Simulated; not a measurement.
# Sn4Zn4Ba2, PBE: a self-consistent calculation at fixed positions

Program: an electronic-structure code (development build), plane waves with its own PAW datasets. The cell matches entry 7222661 of the Crystallography Open Database, at 1.016 times its volume per atom.

## Input

Lengths are in Å, energies in eV and positions fractional. Keys for the starting density, mixing and convergence are left out.

```yaml
crystal:
  lattice:
    - [4.714756, 0.0, 0.0]
    - [0.0, 4.714756, 0.0]
    - [0.0, 0.0, 11.389805]
  atoms:
    - { symbol: Sn, position: [0.0, 0.5, 0.866] }
    - { symbol: Sn, position: [0.5, 0.0, 0.134] }
    - { symbol: Zn, position: [0.0, 0.5, 0.614] }
    - { symbol: Zn, position: [0.5, 0.0, 0.386] }
    - { symbol: Ba, position: [0.0, 0.5, 0.248] }
    - { symbol: Ba, position: [0.5, 0.0, 0.752] }
    - { symbol: Sn, position: [0.0, 0.0, 0.5] }
    - { symbol: Sn, position: [0.5, 0.5, 0.5] }
    - { symbol: Zn, position: [0.0, 0.0, 0.0] }
    - { symbol: Zn, position: [0.5, 0.5, 0.0] }
kpoints:
  mp_grid: { grid: [4, 4, 2], shift: [0.5, 0.5, 0.0] }
magnetization:
  spin_polarized: false
scf:
  occupations: { method: fermi_dirac }
  lower_state_search: "off"
hamiltonian:
  pseudopotentials: { kind: paw }
  xc: pbe
basis:
  ecutwfc: 420
```

## Result

- Free energy: -49275.7456 eV per cell, -4927.5746 eV per atom (its zero depends on the PAW datasets)
- Energy extrapolated to zero smearing: -49275.6703 eV per cell
- Valence electrons: 124
- k-points at the start of the run: 6
- Spin: not polarised

Electrons near each atom are the smooth valence density's integral over a sphere (radii in Å: Sn 1.40, Zn 1.40, Ba 1.40). The spheres may overlap, only waves up to 11 Å⁻¹ are summed, and the values aren't ionic charges.

| Atom | Electrons |
|---|---|
| Sn 1 | 12.30 |
| Sn 2 | 12.30 |
| Zn 3 | 11.35 |
| Zn 4 | 11.35 |
| Ba 5 | 7.43 |
| Ba 6 | 7.43 |
| Sn 7 | 12.39 |
| Sn 8 | 12.39 |
| Zn 9 | 11.13 |
| Zn 10 | 11.13 |

Long-wave Fourier components of the smooth valence density, as its integral over the cell times exp(-iG·r), in electrons:

| h k l | d, Å | Re | Im |
|---|---|---|---|
| 0 0 1 | 11.390 | -2.95 | 0.00 |
| 0 0 2 | 5.695 | 30.9 | 0.00 |
| 0 1 1 | 4.356 | 0.00 | -17.5 |
| 0 1 -1 | 4.356 | 0.00 | 17.5 |
| 1 0 1 | 4.356 | 0.00 | 17.5 |
| 1 0 -1 | 4.356 | 0.00 | -17.5 |
| 0 0 3 | 3.797 | -6.53 | 0.00 |
| 0 1 2 | 3.632 | 0.00 | -0.23 |
| 0 1 -2 | 3.632 | 0.00 | 0.23 |
| 1 0 2 | 3.632 | 0.00 | 0.23 |
| 1 0 -2 | 3.632 | 0.00 | -0.23 |
| 1 1 0 | 3.334 | -7.94 | 0.00 |
| 1 -1 0 | 3.334 | -7.94 | 0.00 |
| 1 1 1 | 3.200 | 1.80 | 0.00 |

This state isn't known to be the ground state.
